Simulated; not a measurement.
# Ag2, r2SCAN: a self-consistent calculation at fixed positions

Program: an electronic-structure code (development build), plane waves with its own PAW datasets. The system is an isolated atom, molecule or cluster in a periodic box.

## Input

Lengths are in Å, energies in eV and positions fractional. Keys for the starting density, mixing and convergence are left out.

```yaml
crystal:
  lattice:
    - [11.591285, 0.0, 0.0]
    - [0.0, 12.217224, 0.0]
    - [0.0, 0.0, 11.987094]
  atoms:
    - { symbol: Ag, position: [0.096946, 0.893458, 0.84403] }
    - { symbol: Ag, position: [0.219763, 0.044109, 0.01608] }
kpoints:
  mp_grid: { grid: [1, 1, 1], shift: [0.0, 0.0, 0.0] }
magnetization:
  spin_polarized: false
scf:
  occupations: { method: fermi_dirac }
  lower_state_search: "off"
hamiltonian:
  pseudopotentials: { kind: paw }
  xc: r2scan
basis:
  ecutwfc: 500
```

## Result

- Free energy: -15203.3169 eV per cell, -7601.6585 eV per atom (its zero depends on the PAW datasets)
- Energy extrapolated to zero smearing: -15203.3165 eV per cell
- Valence electrons: 38
- k-points at the start of the run: 1
- Spin: not polarised

Electrons near each atom are the smooth valence density's integral over a sphere (radii in Å: Ag 1.40). The spheres may overlap, only waves up to 11 Å⁻¹ are summed, and the values aren't ionic charges.

| Atom | Electrons |
|---|---|
| Ag 1 | 17.81 |
| Ag 2 | 17.81 |

Long-wave Fourier components of the smooth valence density, as its integral over the cell times exp(-iG·r), in electrons:

| h k l | d, Å | Re | Im |
|---|---|---|---|
| 0 1 0 | 12.217 | 32.3 | 6.42 |
| 0 0 1 | 11.987 | 28.7 | 13.5 |
| 1 0 0 | 11.591 | 18.6 | -28.6 |
| 0 1 1 | 8.556 | 15.5 | 11.4 |
| 0 1 -1 | 8.556 | 34.7 | -8.62 |
| 1 1 0 | 8.409 | 16.4 | -16.9 |
| 1 -1 0 | 8.409 | 13.2 | -33.1 |
| 1 0 1 | 8.333 | 18.4 | -11.4 |
| 1 0 -1 | 8.333 | 4.80 | -35.0 |
| 1 1 1 | 6.884 | 5.87 | -2.20 |
| 1 1 -1 | 6.884 | 10.8 | -31.3 |
| 1 -1 1 | 6.884 | 22.9 | -21.4 |
| 1 -1 -1 | 6.884 | -1.69 | -28.2 |
| 0 2 0 | 6.109 | 18.5 | 7.67 |

This state isn't known to be the ground state.
